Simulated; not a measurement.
# Zn6P4, a composed functional: a self-consistent calculation at fixed positions

Program: an electronic-structure code (development build), plane waves with its own PAW datasets. The cell is disordered. It was generated, and needn't be a real material.

## Input

Lengths are in Å, energies in eV and positions fractional. Keys for the starting density, mixing and convergence are left out.

```yaml
crystal:
  lattice:
    - [5.831129, -1.538129, 1.249294]
    - [-0.255555, 5.431839, -0.109494]
    - [0.671768, 0.755203, 6.225456]
  atoms:
    - { symbol: Zn, position: [0.044624, 0.611474, 0.6094] }
    - { symbol: Zn, position: [0.717905, 0.131687, 0.860829] }
    - { symbol: Zn, position: [0.922297, 0.119866, 0.412098] }
    - { symbol: Zn, position: [0.858531, 0.483953, 0.121409] }
    - { symbol: Zn, position: [0.16936, 0.254566, 0.888709] }
    - { symbol: Zn, position: [0.60252, 0.438224, 0.559193] }
    - { symbol: P, position: [0.466849, 0.849036, 0.639926] }
    - { symbol: P, position: [0.36401, 0.11528, 0.350034] }
    - { symbol: P, position: [0.263783, 0.850647, 0.059514] }
    - { symbol: P, position: [0.546093, 0.59193, 0.954913] }
kpoints:
  mp_grid: { grid: [3, 4, 3], shift: [0.0, 0.5, 0.0] }
magnetization:
  spin_polarized: false
scf:
  occupations: { method: fermi_dirac }
  lower_state_search: "off"
hamiltonian:
  pseudopotentials: { kind: paw }
  xc: { exchange: { pbe: 0.46, slater: 0.54 }, correlation: pbe }
basis:
  ecutwfc: 420
```

## Result

- Free energy: -22492.4778 eV per cell, -2249.2478 eV per atom (its zero depends on the PAW datasets)
- Energy extrapolated to zero smearing: -22492.4114 eV per cell
- Valence electrons: 92
- k-points at the start of the run: 18
- Spin: not polarised

Electrons near each atom are the smooth valence density's integral over a sphere (radii in Å: Zn 1.40, P 1.39). The spheres may overlap, only waves up to 11 Å⁻¹ are summed, and the values aren't ionic charges.

| Atom | Electrons |
|---|---|
| Zn 1 | 11.00 |
| Zn 2 | 11.17 |
| Zn 3 | 11.00 |
| Zn 4 | 11.12 |
| Zn 5 | 11.08 |
| Zn 6 | 11.18 |
| P 7 | 4.38 |
| P 8 | 4.20 |
| P 9 | 4.31 |
| P 10 | 4.29 |

Long-wave Fourier components of the smooth valence density, as its integral over the cell times exp(-iG·r), in electrons:

| h k l | d, Å | Re | Im |
|---|---|---|---|
| 0 0 1 | 5.959 | -2.04 | 12.3 |
| 1 0 0 | 5.579 | 10.9 | 11.6 |
| 0 1 0 | 5.096 | -9.82 | -18.2 |
| 1 0 1 | 4.919 | 2.17 | -8.43 |
| 1 -1 0 | 4.619 | -9.82 | -1.79 |
| 0 1 1 | 4.300 | 3.97 | -7.13 |
| 1 -1 1 | 3.816 | -8.16 | 3.08 |
| 1 0 -1 | 3.553 | -3.35 | 2.64 |
| 0 1 -1 | 3.552 | 0.04 | -3.76 |
| 1 -1 -1 | 3.505 | 2.24 | 6.19 |
| 1 1 1 | 3.315 | -25.0 | -8.24 |
| 1 1 0 | 3.255 | 4.58 | -6.45 |
| 1 0 2 | 3.059 | 3.13 | 2.32 |
| 0 0 2 | 2.979 | 13.6 | 1.44 |

This state isn't known to be the ground state.
